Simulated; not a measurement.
# PtCu3, a composed functional: a self-consistent calculation at fixed positions

Program: an electronic-structure code (development build), plane waves with its own PAW datasets. The cell is strained, with displaced atoms. It was generated, and needn't be a real material.

## Input

Lengths are in Å, energies in eV and positions fractional. Keys for the starting density, mixing and convergence are left out.

```yaml
crystal:
  lattice:
    - [3.717519, -0.046639, -0.133247]
    - [-0.046639, 3.823575, -0.139866]
    - [-0.133247, -0.139866, 3.705398]
  atoms:
    - { symbol: Pt, position: [0.00253, 0.996157, 0.987429] }
    - { symbol: Cu, position: [0.002092, 0.500589, 0.487491] }
    - { symbol: Cu, position: [0.494372, 0.962642, 0.48884] }
    - { symbol: Cu, position: [0.515311, 0.537152, 0.031712] }
kpoints:
  mp_grid: { grid: [3, 3, 3], shift: [0, 0, 0] }
magnetization:
  spin_polarized: false
scf:
  occupations: { method: fermi_dirac }
hamiltonian:
  pseudopotentials: { kind: paw }
  xc:
    exchange: hjs_pbesol
    correlation: pbesol
    exx: { coeff: 0.235, omega: 0.248 }
basis:
  ecutwfc: 420
```

## Result

The hybrid ran on the mesh above. Its free energy and density were then corrected to a 5×5×5 mesh, by adding the change that a PBEsol run showed between the two meshes.

- Free energy: -32212.5531 eV per cell, -8053.1383 eV per atom (its zero depends on the PAW datasets)
- Valence electrons: 75
- k-points at the start of the run: 14
- Spin: not polarised

Electrons near each atom are the smooth valence density's integral over a sphere (radii in Å: Pt 1.40, Cu 1.40). The spheres may overlap, only waves up to 11 Å⁻¹ are summed, and the values aren't ionic charges.

| Atom | Electrons |
|---|---|
| Pt 1 | 17.13 |
| Cu 2 | 18.76 |
| Cu 3 | 18.80 |
| Cu 4 | 18.78 |

Long-wave Fourier components of the smooth valence density, as its integral over the cell times exp(-iG·r), in electrons:

| h k l | d, Å | Re | Im |
|---|---|---|---|
| 0 1 0 | 3.814 | -2.91 | 7.83 |
| 1 0 0 | 3.709 | -2.92 | 0.55 |
| 0 0 1 | 3.690 | -3.28 | -4.50 |
| 0 1 -1 | 2.759 | -3.93 | -3.52 |
| 1 0 -1 | 2.717 | -4.04 | -1.58 |
| 1 -1 0 | 2.698 | -4.01 | 4.39 |
| 1 1 0 | 2.622 | -4.49 | -7.78 |
| 0 1 1 | 2.557 | -2.54 | 3.57 |
| 1 0 1 | 2.525 | -3.86 | 5.02 |
| 1 1 -1 | 2.250 | 44.6 | -0.87 |
| 1 -1 1 | 2.179 | 43.6 | -1.20 |
| 1 -1 -1 | 2.178 | 42.6 | -1.16 |
| 1 1 1 | 2.040 | 39.0 | -0.69 |
| 0 2 0 | 1.907 | 36.5 | 0.23 |

This state isn't known to be the ground state.
